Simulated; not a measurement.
# C2OH3, a composed functional: a self-consistent calculation at fixed positions

Program: an electronic-structure code (development build), plane waves with its own PAW datasets. The system is an isolated atom, molecule or cluster in a periodic box.

## Input

Lengths are in Å, energies in eV and positions fractional. Keys for the starting density, mixing and convergence are left out.

```yaml
crystal:
  lattice:
    - [11.63331, 0.0, 0.0]
    - [0.0, 10.566794, 0.0]
    - [0.0, 0.0, 11.600499]
  atoms:
    - { symbol: C, position: [0.560422815, 0.468963584, 0.52511184], spin: 1.0 }
    - { symbol: C, position: [0.450820804, 0.489271957, 0.445430899], spin: 0.0 }
    - { symbol: O, position: [0.450150526, 0.578869637, 0.384837385], spin: 0.0 }
    - { symbol: H, position: [0.617119467, 0.544394003, 0.516069114], spin: 0.0 }
    - { symbol: H, position: [0.52860594, 0.462284707, 0.615162615], spin: 0.0 }
    - { symbol: H, position: [0.382880533, 0.421130363, 0.453163747], spin: 0.0 }
kpoints:
  mp_grid: { grid: [1, 1, 1], shift: [0.0, 0.0, 0.0] }
magnetization:
  spin_polarized: true
scf:
  occupations: { method: fermi_dirac, width: 0.0395 }
hamiltonian:
  pseudopotentials: { kind: paw }
  xc: { exchange: pbe, correlation: pbe }
basis:
  ecutwfc: 420
```

## Result

- Free energy: -1113.8861 eV per cell, -185.6477 eV per atom (its zero depends on the PAW datasets)
- Energy extrapolated to zero smearing: -1113.8861 eV per cell
- Valence electrons: 17
- k-points at the start of the run: 1
- Spin: collinear
- Total spin moment of the cell: about 1.0 μB

Electrons near each atom are the smooth valence density's integral over a sphere (radii in Å: C 1.06, O 0.95, H 0.66). The spheres may overlap, only waves up to 11 Å⁻¹ are summed, and the values aren't ionic charges. The spin moments are the program's own, from other spheres that don't overlap.

| Atom | Electrons | Spin moment, μB |
|---|---|---|
| C 1 | 4.18 | 0.14 |
| C 2 | 5.19 | 0.00 |
| O 3 | 5.97 | 0.09 |
| H 4 | 0.93 | 0.00 |
| H 5 | 0.84 | 0.00 |
| H 6 | 0.90 | 0.00 |

Long-wave Fourier components of the smooth valence density, as its integral over the cell times exp(-iG·r), in electrons:

| h k l | d, Å | Re | Im |
|---|---|---|---|
| 1 0 0 | 11.633 | -15.2 | -1.36 |
| 0 0 1 | 11.601 | -14.4 | -4.24 |
| 0 1 0 | 10.567 | -15.3 | 1.48 |
| 1 0 1 | 8.214 | 10.7 | 4.72 |
| 1 0 -1 | 8.214 | 15.0 | -3.04 |
| 1 1 0 | 7.822 | 14.4 | -0.35 |
| 1 -1 0 | 7.822 | 13.0 | 2.53 |
| 0 1 1 | 7.812 | 15.0 | 2.79 |
| 0 1 -1 | 7.812 | 11.1 | -4.45 |
| 1 1 1 | 6.485 | -12.0 | -3.56 |
| 1 1 -1 | 6.485 | -12.2 | 3.91 |
| 1 -1 1 | 6.485 | -7.47 | -4.38 |
| 1 -1 -1 | 6.485 | -14.9 | 1.42 |
| 2 0 0 | 5.817 | 10.8 | 2.48 |

This state isn't known to be the ground state.
